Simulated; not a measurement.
# Ba2Pb, r2SCAN: a self-consistent calculation at fixed positions

Program: an electronic-structure code (development build), plane waves with its own PAW datasets. The cell is a known structure type with other elements put in, then strained and with its atoms displaced. It was generated, and needn't be a real material.

## Input

Lengths are in Å, energies in eV and positions fractional. Keys for the starting density, mixing and convergence are left out.

```yaml
crystal:
  lattice:
    - [0.066906, 4.216479, 0.024585]
    - [4.147955, 0.066906, -0.027577]
    - [2.157298, 2.097234, -7.309585]
  atoms:
    - { symbol: Ba, position: [0.367637, 0.387986, 0.263083] }
    - { symbol: Ba, position: [0.648702, 0.651051, 0.726107] }
    - { symbol: Pb, position: [0.975041, 0.994884, 0.019447] }
kpoints:
  mp_grid: { grid: [5, 5, 3], shift: [0.0, 0.0, 0.0] }
magnetization:
  spin_polarized: false
scf:
  occupations: { method: fermi_dirac }
  lower_state_search: "off"
hamiltonian:
  pseudopotentials: { kind: paw }
  xc: r2scan
basis:
  ecutwfc: 500
```

## Result

- Free energy: -23851.1268 eV per cell, -7950.3756 eV per atom (its zero depends on the PAW datasets)
- Energy extrapolated to zero smearing: -23851.0661 eV per cell
- Valence electrons: 34
- k-points at the start of the run: 38
- Spin: not polarised

Electrons near each atom are the smooth valence density's integral over a sphere (radii in Å: Ba 1.40, Pb 1.40). The spheres may overlap, only waves up to 11 Å⁻¹ are summed, and the values aren't ionic charges.

| Atom | Electrons |
|---|---|
| Ba 1 | 7.39 |
| Ba 2 | 7.36 |
| Pb 3 | 12.14 |

Long-wave Fourier components of the smooth valence density, as its integral over the cell times exp(-iG·r), in electrons:

| h k l | d, Å | Re | Im |
|---|---|---|---|
| 0 0 1 | 7.307 | 10.6 | -1.60 |
| 1 0 0 | 4.063 | 3.08 | 1.85 |
| 1 0 1 | 4.036 | 2.58 | 0.49 |
| 0 1 1 | 4.003 | 3.02 | -0.25 |
| 0 1 0 | 3.974 | 2.81 | 1.13 |
| 0 0 2 | 3.654 | -0.28 | -2.79 |
| 1 0 -1 | 3.207 | 14.0 | 1.68 |
| 0 1 2 | 3.179 | 13.9 | -2.01 |
| 1 0 2 | 3.168 | 13.7 | -0.59 |
| 0 1 -1 | 3.136 | 13.5 | 0.29 |
| 1 1 1 | 3.004 | 14.3 | -0.45 |
| 1 -1 0 | 2.909 | 13.6 | 1.36 |
| 1 1 2 | 2.780 | 6.14 | -0.30 |
| 1 1 0 | 2.777 | 5.76 | 1.44 |

This state isn't known to be the ground state.
